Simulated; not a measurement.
# Pt3Bi3Gd3, RPBE +U: a self-consistent calculation at fixed positions

Program: an electronic-structure code (development build), plane waves with its own PAW datasets. The cell is a known structure type with other elements put in, then strained and with its atoms displaced. It was generated, and needn't be a real material.

## Input

Lengths are in Å, energies in eV and positions fractional. Keys for the starting density, mixing and convergence are left out.

```yaml
crystal:
  lattice:
    - [3.833376, 6.694226, 0.006078]
    - [-3.855811, 6.707178, -0.010404]
    - [0.008525, -0.001292, 3.964515]
  atoms:
    - { symbol: Pt, position: [0.991446, 0.971305, 0.518129] }
    - { symbol: Bi, position: [0.274717, 0.749066, 0.023222] }
    - { symbol: Bi, position: [0.718964, 0.011769, 0.995723] }
    - { symbol: Bi, position: [0.01608, 0.245895, 0.053365] }
    - { symbol: Gd, position: [0.570948, 0.414634, 0.485032] }
    - { symbol: Gd, position: [0.399156, 0.997424, 0.548631] }
    - { symbol: Gd, position: [0.003089, 0.576939, 0.517545] }
    - { symbol: Pt, position: [0.349949, 0.294494, 0.003389] }
    - { symbol: Pt, position: [0.701459, 0.657744, 0.972961] }
kpoints:
  mp_grid: { grid: [3, 3, 5], shift: [0.5, 0.0, 0.0] }
magnetization:
  spin_polarized: false
scf:
  occupations: { method: fermi_dirac }
  lower_state_search: "off"
hamiltonian:
  pseudopotentials: { kind: paw }
  xc: rpbe
  hubbard:
    projectors: all-electron-ortho-atomic
    sites: [{ species: Gd, l: f, u: 7.5, j: 0.9 }]
basis:
  ecutwfc: 420
```

## Result

- Free energy: -102861.0601 eV per cell, -11429.0067 eV per atom (its zero depends on the PAW datasets)
- Energy extrapolated to zero smearing: -102860.9963 eV per cell
- Valence electrons: 153
- k-points at the start of the run: 23
- Spin: not polarised

Electrons near each atom are the smooth valence density's integral over a sphere (radii in Å: Pt 1.40, Bi 1.40, Gd 1.40). The spheres may overlap, only waves up to 11 Å⁻¹ are summed, and the values aren't ionic charges.

| Atom | Electrons |
|---|---|
| Pt 1 | 17.08 |
| Bi 2 | 13.02 |
| Bi 3 | 13.09 |
| Bi 4 | 12.99 |
| Gd 5 | 16.01 |
| Gd 6 | 16.11 |
| Gd 7 | 16.08 |
| Pt 8 | 17.16 |
| Pt 9 | 17.06 |

Eigenvalues of the Hubbard occupation matrices (for one spin):

- Gd 5 4f: 0.00 0.00 0.00 0.98 0.99 0.99 0.99
- Gd 6 4f: 0.00 0.00 0.00 0.98 0.98 0.99 0.99
- Gd 7 4f: 0.00 0.00 0.00 0.98 0.98 0.99 0.99

Long-wave Fourier components of the smooth valence density, as the integral over the cell of the density times exp(-iG·r), in electrons:

| h k l | d, Å | Re | Im |
|---|---|---|---|
| 1 1 0 | 6.701 | -4.98 | 1.47 |
| 0 1 0 | 6.679 | 3.92 | -0.51 |
| 1 0 0 | 6.660 | -1.05 | -1.05 |
| 0 0 1 | 3.965 | 4.96 | 3.12 |
| 1 2 0 | 3.868 | 15.2 | 3.06 |
| 2 1 0 | 3.857 | 4.56 | 0.02 |
| 1 -1 0 | 3.845 | 12.3 | -12.5 |
| 0 1 -1 | 3.415 | 1.58 | -7.53 |
| 1 1 -1 | 3.413 | -12.0 | 2.71 |
| 1 0 1 | 3.412 | -11.1 | -0.50 |
| 1 1 1 | 3.411 | -12.5 | -9.25 |
| 0 1 1 | 3.403 | -8.56 | 0.15 |
| 1 0 -1 | 3.401 | -8.12 | 4.36 |
| 2 2 0 | 3.350 | 17.3 | 5.65 |

This state isn't known to be the ground state. Spin polarisation was switched off, and a magnetic state may lie much lower.
